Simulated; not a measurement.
# Pb2Tl4NiZrS8, r2SCAN: a self-consistent calculation at fixed positions

Program: an electronic-structure code (development build), plane waves with its own PAW datasets. The cell is a crystal's, with a point defect. It was generated, and needn't be a real material.

## Input

Lengths are in Å, energies in eV and positions fractional. Keys for the starting density, mixing and convergence are left out.

```yaml
crystal:
  lattice:
    - [-0.096636, 8.051241, -0.009487]
    - [7.809845, -4.116532, -0.370771]
    - [2.528123, -0.018613, -6.562185]
  atoms:
    - { symbol: Pb, position: [0.627202, 0.014961, 0.743591] }
    - { symbol: Pb, position: [0.395653, 0.018746, 0.229891] }
    - { symbol: Tl, position: [0.615824, 0.495739, 0.74657] }
    - { symbol: Tl, position: [0.106259, 0.488862, 0.722208] }
    - { symbol: Tl, position: [0.364166, 0.49537, 0.19144] }
    - { symbol: Tl, position: [0.855889, 0.494622, 0.260999] }
    - { symbol: Ni, position: [0.10416, 0.008411, 0.739174] }
    - { symbol: Zr, position: [0.870927, 0.987277, 0.248179] }
    - { symbol: S, position: [0.180362, 0.194261, 0.999979] }
    - { symbol: S, position: [0.012597, 0.810515, 0.47579] }
    - { symbol: S, position: [0.775249, 0.784488, 0.02623] }
    - { symbol: S, position: [0.998114, 0.193892, 0.496702] }
    - { symbol: S, position: [0.414128, 0.196875, 0.567042] }
    - { symbol: S, position: [0.250193, 0.783054, 0.962167] }
    - { symbol: S, position: [0.570869, 0.785888, 0.482108] }
    - { symbol: S, position: [0.763351, 0.205018, 0.043792] }
kpoints:
  mp_grid: { grid: [3, 3, 3], shift: [0.5, 0.0, 0.5] }
magnetization:
  spin_polarized: false
scf:
  occupations: { method: fermi_dirac }
  lower_state_search: "off"
hamiltonian:
  pseudopotentials: { kind: paw }
  xc: r2scan
basis:
  ecutwfc: 500
```

## Result

- Free energy: -86971.9086 eV per cell, -5435.7443 eV per atom (its zero depends on the PAW datasets)
- Energy extrapolated to zero smearing: -86971.7774 eV per cell
- Valence electrons: 158
- k-points at the start of the run: 14
- Spin: not polarised

Electrons near each atom are the smooth valence density's integral over a sphere (radii in Å: Pb 1.40, Tl 1.40, Ni 1.38, Zr 1.40, S 1.32). The spheres may overlap, only waves up to 11 Å⁻¹ are summed, and the values aren't ionic charges.

| Atom | Electrons |
|---|---|
| Pb 1 | 11.87 |
| Pb 2 | 11.85 |
| Tl 3 | 11.20 |
| Tl 4 | 11.17 |
| Tl 5 | 11.15 |
| Tl 6 | 11.15 |
| Ni 7 | 17.22 |
| Zr 8 | 10.12 |
| S 9 | 5.33 |
| S 10 | 5.30 |
| S 11 | 5.27 |
| S 12 | 5.26 |
| S 13 | 5.22 |
| S 14 | 5.16 |
| S 15 | 5.40 |
| S 16 | 5.40 |

Long-wave Fourier components of the smooth valence density, as its integral over the cell times exp(-iG·r), in electrons:

| h k l | d, Å | Re | Im |
|---|---|---|---|
| 0 1 0 | 7.106 | 18.1 | -4.00 |
| 1 -1 0 | 7.075 | 9.85 | -2.39 |
| 1 0 0 | 6.935 | 7.09 | -1.14 |
| 0 0 1 | 6.432 | 1.13 | 7.11 |
| 0 1 1 | 6.168 | 1.08 | 6.03 |
| 1 -1 -1 | 5.310 | -4.04 | -2.74 |
| 1 0 1 | 5.273 | 2.40 | 3.52 |
| 1 -1 1 | 4.351 | 1.17 | 8.08 |
| 1 0 -1 | 4.305 | -9.88 | -7.63 |
| 1 -2 -1 | 4.204 | -6.09 | -7.62 |
| 1 1 1 | 4.128 | 8.55 | 9.05 |
| 1 -2 0 | 4.125 | 4.74 | -4.97 |
| 1 1 0 | 4.042 | 1.04 | -4.37 |
| 0 1 -1 | 4.027 | -4.44 | -7.09 |

This state isn't known to be the ground state.
